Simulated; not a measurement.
# Ca4Bi2, a composed functional: a self-consistent calculation at fixed positions

Program: an electronic-structure code (development build), plane waves with its own PAW datasets. The cell matches entry 9008354 of the Crystallography Open Database, at 0.968 times its volume per atom.

## Input

Lengths are in Å, energies in eV and positions fractional. Keys for the starting density, mixing and convergence are left out.

```yaml
crystal:
  lattice:
    - [-2.33455056, 2.33455056, 8.18081912]
    - [2.33455056, -2.33455056, 8.18081912]
    - [2.33455056, 2.33455056, -8.18081912]
  atoms:
    - { symbol: Ca, position: [0.5, 0.0, 0.5] }
    - { symbol: Ca, position: [0.0, 0.5, 0.5] }
    - { symbol: Ca, position: [0.334, 0.334, 0.0] }
    - { symbol: Ca, position: [0.666, 0.666, 0.0] }
    - { symbol: Bi, position: [0.14, 0.14, 0.0] }
    - { symbol: Bi, position: [0.86, 0.86, 0.0] }
kpoints:
  mp_grid: { grid: [4, 4, 5], shift: [0.0, 0.0, 0.0] }
magnetization:
  spin_polarized: false
scf:
  occupations: { method: fermi_dirac, width: 0.1218 }
  lower_state_search: "off"
hamiltonian:
  pseudopotentials: { kind: paw }
  xc:
    exchange: { pbe: { weight: 1.0, kappa: 0.986, mu: 0.1153 } }
    correlation: pbe
basis:
  ecutwfc: 420
```

## Result

- Free energy: -31582.5326 eV per cell, -5263.7554 eV per atom (its zero depends on the PAW datasets)
- Energy extrapolated to zero smearing: -31582.4950 eV per cell
- Valence electrons: 70
- k-points at the start of the run: 27
- Spin: not polarised

Electrons near each atom are the smooth valence density's integral over a sphere (radii in Å: Ca 1.40, Bi 1.40). The spheres may overlap, only waves up to 11 Å⁻¹ are summed, and the values aren't ionic charges.

| Atom | Electrons |
|---|---|
| Ca 1 | 8.52 |
| Ca 2 | 8.52 |
| Ca 3 | 8.41 |
| Ca 4 | 8.41 |
| Bi 5 | 13.04 |
| Bi 6 | 13.04 |

Long-wave Fourier components of the smooth valence density, as its integral over the cell times exp(-iG·r), in electrons:

| h k l | d, Å | Re | Im |
|---|---|---|---|
| 1 1 -1 | 8.181 | 4.09 | 0.00 |
| 0 1 0 | 4.490 | 6.67 | 0.00 |
| 0 1 -1 | 4.490 | 6.67 | 0.00 |
| 1 0 0 | 4.490 | 6.67 | 0.00 |
| 1 0 -1 | 4.490 | 6.67 | 0.00 |
| 2 2 -2 | 4.090 | -12.6 | 0.00 |
| 1 2 -2 | 3.547 | -3.87 | 0.00 |
| 1 2 -1 | 3.547 | -3.86 | 0.00 |
| 2 1 -2 | 3.547 | -3.87 | 0.00 |
| 2 1 -1 | 3.547 | -3.86 | 0.00 |
| 0 0 1 | 3.302 | 17.6 | 0.00 |
| 1 -1 0 | 3.302 | 17.6 | 0.00 |
| 2 0 -1 | 3.062 | -19.8 | 0.00 |
| 0 2 -1 | 3.062 | -19.8 | 0.00 |

This state isn't known to be the ground state.
